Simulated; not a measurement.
# Se8Mg2Sc4, BLYP: a self-consistent calculation at fixed positions

Program: an electronic-structure code (development build), plane waves with its own PAW datasets. The cell is a known structure type with other elements put in, then strained and with its atoms displaced. It was generated, and needn't be a real material.

## Input

Lengths are in Å, energies in eV and positions fractional. Keys for the starting density, mixing and convergence are left out.

```yaml
crystal:
  lattice:
    - [-0.086408, 5.620888, 5.489041]
    - [5.480766, -0.036683, 5.439316]
    - [5.503242, 5.59364, -0.05916]
  atoms:
    - { symbol: Se, position: [0.376751, 0.382859, 0.386726] }
    - { symbol: Se, position: [0.39707, 0.869709, 0.877683] }
    - { symbol: Se, position: [0.374584, 0.378805, 0.857427] }
    - { symbol: Se, position: [0.874505, 0.408206, 0.863614] }
    - { symbol: Se, position: [0.845275, 0.383337, 0.38618] }
    - { symbol: Se, position: [0.868293, 0.852287, 0.868434] }
    - { symbol: Se, position: [0.385718, 0.834509, 0.388735] }
    - { symbol: Se, position: [0.869353, 0.877378, 0.376453] }
    - { symbol: Mg, position: [0.027719, 0.990517, 0.975989] }
    - { symbol: Mg, position: [0.253301, 0.259804, 0.245634] }
    - { symbol: Sc, position: [0.613771, 0.608942, 0.634407] }
    - { symbol: Sc, position: [0.119664, 0.627674, 0.625836] }
    - { symbol: Sc, position: [0.633477, 0.623762, 0.13207] }
    - { symbol: Sc, position: [0.620935, 0.11941, 0.631185] }
kpoints:
  mp_grid: { grid: [3, 3, 3], shift: [0.0, 0.0, 0.0] }
magnetization:
  spin_polarized: false
scf:
  occupations: { method: fermi_dirac }
  lower_state_search: "off"
hamiltonian:
  pseudopotentials: { kind: paw }
  xc: blyp
basis:
  ecutwfc: 420
```

## Result

- Free energy: -56284.8995 eV per cell, -4020.3500 eV per atom (its zero depends on the PAW datasets)
- Energy extrapolated to zero smearing: -56284.8990 eV per cell
- Valence electrons: 192
- k-points at the start of the run: 14
- Spin: not polarised

Electrons near each atom are the smooth valence density's integral over a sphere (radii in Å: Se 1.40, Mg 1.40, Sc 1.40). The spheres may overlap, only waves up to 11 Å⁻¹ are summed, and the values aren't ionic charges.

| Atom | Electrons |
|---|---|
| Se 1 | 15.20 |
| Se 2 | 15.23 |
| Se 3 | 15.25 |
| Se 4 | 15.20 |
| Se 5 | 15.22 |
| Se 6 | 15.24 |
| Se 7 | 15.22 |
| Se 8 | 15.11 |
| Mg 9 | 9.04 |
| Mg 10 | 8.99 |
| Sc 11 | 9.54 |
| Sc 12 | 9.62 |
| Sc 13 | 9.62 |
| Sc 14 | 9.53 |

Long-wave Fourier components of the smooth valence density, as its integral over the cell times exp(-iG·r), in electrons:

| h k l | d, Å | Re | Im |
|---|---|---|---|
| 1 0 0 | 6.473 | -9.73 | 7.64 |
| 0 0 1 | 6.431 | -8.43 | 10.6 |
| 0 1 0 | 6.394 | -13.1 | 12.0 |
| 1 1 1 | 6.339 | -13.6 | -11.9 |
| 1 0 1 | 5.625 | 3.19 | -0.23 |
| 0 1 1 | 5.534 | 2.34 | 1.98 |
| 1 1 0 | 5.493 | -1.18 | 0.35 |
| 1 -1 0 | 3.968 | 16.7 | -1.82 |
| 1 0 -1 | 3.938 | 15.6 | -2.35 |
| 0 1 -1 | 3.934 | 16.7 | 2.26 |
| 2 1 1 | 3.926 | 16.7 | -5.06 |
| 1 1 2 | 3.923 | 16.3 | -3.99 |
| 1 2 1 | 3.861 | 18.1 | -5.49 |
| 2 0 1 | 3.395 | 15.7 | 17.6 |

This state isn't known to be the ground state.
